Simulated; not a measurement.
# Pd2Co2O4, CAM-B3LYP: a self-consistent calculation at fixed positions

Program: an electronic-structure code (development build), plane waves with its own PAW datasets. The cell is strained, with displaced atoms. It was generated, and needn't be a real material.

## Input

Lengths are in Å, energies in eV and positions fractional. Keys for the starting density, mixing and convergence are left out.

```yaml
crystal:
  lattice:
    - [4.471072, 2.460392, 0.030713]
    - [-1.462362, 2.411902, -0.059953]
    - [1.585326, 0.729934, 5.972796]
  atoms:
    - { symbol: Pd, position: [0.003412, 0.991819, 0.006345] }
    - { symbol: Pd, position: [0.497668, 0.490889, 0.005706] }
    - { symbol: Co, position: [0.985762, 0.489066, 0.501632] }
    - { symbol: Co, position: [0.499769, 0.001253, 0.495249] }
    - { symbol: O, position: [0.396169, 0.494121, 0.343203] }
    - { symbol: O, position: [0.887378, 0.010373, 0.335854] }
    - { symbol: O, position: [0.099132, 0.97903, 0.672086] }
    - { symbol: O, position: [0.616632, 0.471005, 0.667423] }
kpoints:
  mp_grid: { grid: [2, 4, 2], shift: [0, 0, 0] }
magnetization:
  spin_polarized: false
scf:
  occupations: { method: methfessel_paxton, width: 0.0485 }
hamiltonian:
  pseudopotentials: { kind: paw }
  xc: cam_b3lyp
basis:
  ecutwfc: 420
```

## Result

The hybrid ran on the mesh above. Its free energy and density were then corrected to a 4×6×3 mesh, by adding the change that a BLYP run showed between the two meshes.

- Free energy: -26520.8781 eV per cell, -3315.1098 eV per atom (its zero depends on the PAW datasets)
- Valence electrons: 94
- k-points at the start of the run: 12
- Spin: not polarised

Electrons near each atom are the smooth valence density's integral over a sphere (radii in Å: Pd 1.40, Co 1.39, O 0.95). The spheres may overlap, only waves up to 11 Å⁻¹ are summed, and the values aren't ionic charges.

| Atom | Electrons |
|---|---|
| Pd 1 | 17.43 |
| Pd 2 | 17.35 |
| Co 3 | 17.76 |
| Co 4 | 17.76 |
| O 5 | 5.80 |
| O 6 | 5.82 |
| O 7 | 5.75 |
| O 8 | 5.79 |

Long-wave Fourier components of the smooth valence density, as its integral over the cell times exp(-iG·r), in electrons:

| h k l | d, Å | Re | Im |
|---|---|---|---|
| 0 0 1 | 5.958 | -10.4 | -1.15 |
| 1 0 0 | 4.889 | 0.12 | 1.44 |
| 1 0 1 | 4.450 | 0.12 | -1.13 |
| 1 0 -1 | 3.343 | 0.31 | -2.74 |
| 0 0 2 | 2.979 | 39.4 | -0.81 |
| 1 0 2 | 2.942 | -0.25 | -1.23 |
| 0 1 0 | 2.816 | 0.05 | -1.64 |
| 0 1 -1 | 2.588 | 0.40 | 1.66 |
| 2 0 1 | 2.528 | 8.71 | -3.48 |
| 0 1 1 | 2.506 | 0.05 | 0.62 |
| 1 -1 0 | 2.471 | 7.91 | -2.21 |
| 2 0 0 | 2.445 | 44.2 | 1.91 |
| 1 -1 1 | 2.444 | 44.5 | -1.60 |
| 1 1 0 | 2.411 | 9.30 | 0.21 |

This state isn't known to be the ground state.
